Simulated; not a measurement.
# Cu2P2Na4, r2SCAN with spin-orbit coupling: a self-consistent calculation at fixed positions

Program: an electronic-structure code (development build), plane waves with its own PAW datasets. The cell is strained, with displaced atoms. It was generated, and needn't be a real material.

## Input

Lengths are in Å, energies in eV and positions fractional. Keys for the starting density, mixing and convergence are left out.

```yaml
crystal:
  lattice:
    - [4.25017, 3.415661, 0.013757]
    - [4.256508, -3.423534, 0.011024]
    - [-0.015149, -0.002075, -5.172798]
  atoms:
    - { symbol: Cu, position: [0.496402, 0.505579, 0.010615], spin: 1, spin_axis: [-0.00293, -0.0004, -1.0] }
    - { symbol: Cu, position: [0.503182, 0.498804, 0.507388], spin: 1, spin_axis: [-0.00293, -0.0004, -1.0] }
    - { symbol: P, position: [0.251889, 0.769316, 0.758668] }
    - { symbol: P, position: [0.736687, 0.243471, 0.268858] }
    - { symbol: Na, position: [0.692802, 0.959261, 0.750571] }
    - { symbol: Na, position: [0.312301, 0.045252, 0.256904] }
    - { symbol: Na, position: [0.959161, 0.688837, 0.22612] }
    - { symbol: Na, position: [0.034917, 0.316571, 0.748713] }
kpoints:
  mp_grid: { grid: [4, 4, 4], shift: [0.5, 0.5, 0.5] }
magnetization:
  noncollinear: true
  spin_orbit: true
scf:
  occupations: { method: fermi_dirac }
hamiltonian:
  pseudopotentials: { kind: paw_fr }
  xc: r2scan
basis:
  ecutwfc: 500
```

## Result

- Free energy: -20734.6989 eV per cell, -2591.8374 eV per atom (its zero depends on the PAW datasets)
- Energy extrapolated to zero smearing: -20734.6988 eV per cell
- Valence electrons: 84
- k-points at the start of the run: 64
- Spin: spinor wavefunctions, with every site's spin moment under 0.01 μB

Electrons near each atom are the smooth valence density's integral over a sphere (radii in Å: Cu 1.40, P 1.39, Na 1.40). The spheres may overlap, only waves up to 11 Å⁻¹ are summed, and the values aren't ionic charges.

| Atom | Electrons |
|---|---|
| Cu 1 | 18.90 |
| Cu 2 | 18.97 |
| P 3 | 4.73 |
| P 4 | 4.87 |
| Na 5 | 8.36 |
| Na 6 | 8.37 |
| Na 7 | 8.32 |
| Na 8 | 8.33 |

Long-wave Fourier components of the smooth valence density, as the integral over the cell of the density times exp(-iG·r), in electrons:

| h k l | d, Å | Re | Im |
|---|---|---|---|
| 0 1 0 | 5.335 | -24.9 | 0.34 |
| 1 0 0 | 5.325 | -25.4 | 0.32 |
| 0 0 1 | 5.173 | 0.54 | -0.23 |
| 1 1 0 | 4.253 | 21.4 | -0.18 |
| 0 1 -1 | 3.719 | -4.60 | 1.95 |
| 1 0 -1 | 3.718 | 5.77 | -1.43 |
| 0 1 1 | 3.708 | 3.38 | 2.64 |
| 1 0 1 | 3.703 | -3.53 | 0.32 |
| 1 -1 0 | 3.420 | 22.1 | 0.00 |
| 1 1 -1 | 3.295 | -1.11 | 1.08 |
| 1 1 1 | 3.276 | 0.00 | 1.07 |
| 1 -1 -1 | 2.854 | 25.5 | 1.23 |
| 1 -1 1 | 2.852 | -25.5 | -0.23 |
| 0 2 0 | 2.667 | 27.0 | -0.55 |

This state isn't known to be the ground state.
